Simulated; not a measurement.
# Mn3Fe6Si3, PBE: a self-consistent calculation at fixed positions

Program: an electronic-structure code (development build), plane waves with its own PAW datasets. The cell is a slab in vacuum. It was generated, and needn't be a real material.

## Input

Lengths are in Å, energies in eV and positions fractional. Keys for the starting density, mixing and convergence are left out.

```yaml
crystal:
  lattice:
    - [3.980835, 0.0, 0.0]
    - [1.779402, -3.444503, 0.0]
    - [0.0, 0.0, 17.198018]
  atoms:
    - { symbol: Mn, position: [0.129008, 0.119207, 0.064962] }
    - { symbol: Mn, position: [0.459257, 0.45591, 0.251862] }
    - { symbol: Mn, position: [0.772498, 0.837502, 0.434148] }
    - { symbol: Fe, position: [0.447095, 0.467083, 0.112122] }
    - { symbol: Fe, position: [0.765428, 0.809958, 0.294524] }
    - { symbol: Fe, position: [0.112662, 0.174571, 0.48532] }
    - { symbol: Fe, position: [0.791268, 0.799187, 0.020561] }
    - { symbol: Fe, position: [0.120167, 0.117682, 0.204943] }
    - { symbol: Fe, position: [0.441979, 0.486426, 0.387902] }
    - { symbol: Si, position: [0.76926, 0.833827, 0.162149] }
    - { symbol: Si, position: [0.091089, 0.167544, 0.34013] }
    - { symbol: Si, position: [0.443023, 0.497304, 0.520085] }
kpoints:
  mp_grid: { grid: [5, 5, 1], shift: [0.0, 0.0, 0.0] }
magnetization:
  spin_polarized: false
scf:
  occupations: { method: fermi_dirac }
  lower_state_search: "off"
hamiltonian:
  pseudopotentials: { kind: paw }
  xc: pbe
basis:
  ecutwfc: 420
```

## Result

- Free energy: -40483.4054 eV per cell, -3373.6171 eV per atom (its zero depends on the PAW datasets)
- Energy extrapolated to zero smearing: -40482.9993 eV per cell
- Valence electrons: 153
- k-points at the start of the run: 13
- Spin: not polarised

Electrons near each atom are the smooth valence density's integral over a sphere (radii in Å: Mn 1.40, Fe 1.40, Si 1.40). The spheres may overlap, only waves up to 11 Å⁻¹ are summed, and the values aren't ionic charges.

| Atom | Electrons |
|---|---|
| Mn 1 | 14.83 |
| Mn 2 | 15.20 |
| Mn 3 | 14.93 |
| Fe 4 | 16.11 |
| Fe 5 | 16.45 |
| Fe 6 | 16.06 |
| Fe 7 | 15.54 |
| Fe 8 | 16.41 |
| Fe 9 | 16.39 |
| Si 10 | 4.05 |
| Si 11 | 3.97 |
| Si 12 | 3.51 |

Long-wave Fourier components of the smooth valence density, as its integral over the cell times exp(-iG·r), in electrons:

| h k l | d, Å | Re | Im |
|---|---|---|---|
| 0 0 1 | 17.198 | -4.03 | -87.0 |
| 0 0 2 | 8.599 | 14.3 | -1.60 |
| 0 0 3 | 5.733 | -2.61 | -26.4 |
| 0 0 4 | 4.300 | 20.0 | -3.31 |
| 1 0 0 | 3.537 | -2.02 | -0.50 |
| 1 0 1 | 3.464 | 0.54 | 8.08 |
| 1 0 -1 | 3.464 | 4.29 | -11.5 |
| 0 1 0 | 3.445 | 1.98 | -0.96 |
| 0 0 5 | 3.440 | -2.69 | -35.4 |
| 0 1 1 | 3.377 | 2.23 | 6.80 |
| 0 1 -1 | 3.377 | 4.21 | -3.96 |
| 1 1 0 | 3.354 | -0.27 | 1.24 |
| 1 1 1 | 3.292 | 6.18 | -9.68 |
| 1 1 -1 | 3.292 | -2.77 | 5.75 |

This state isn't known to be the ground state.
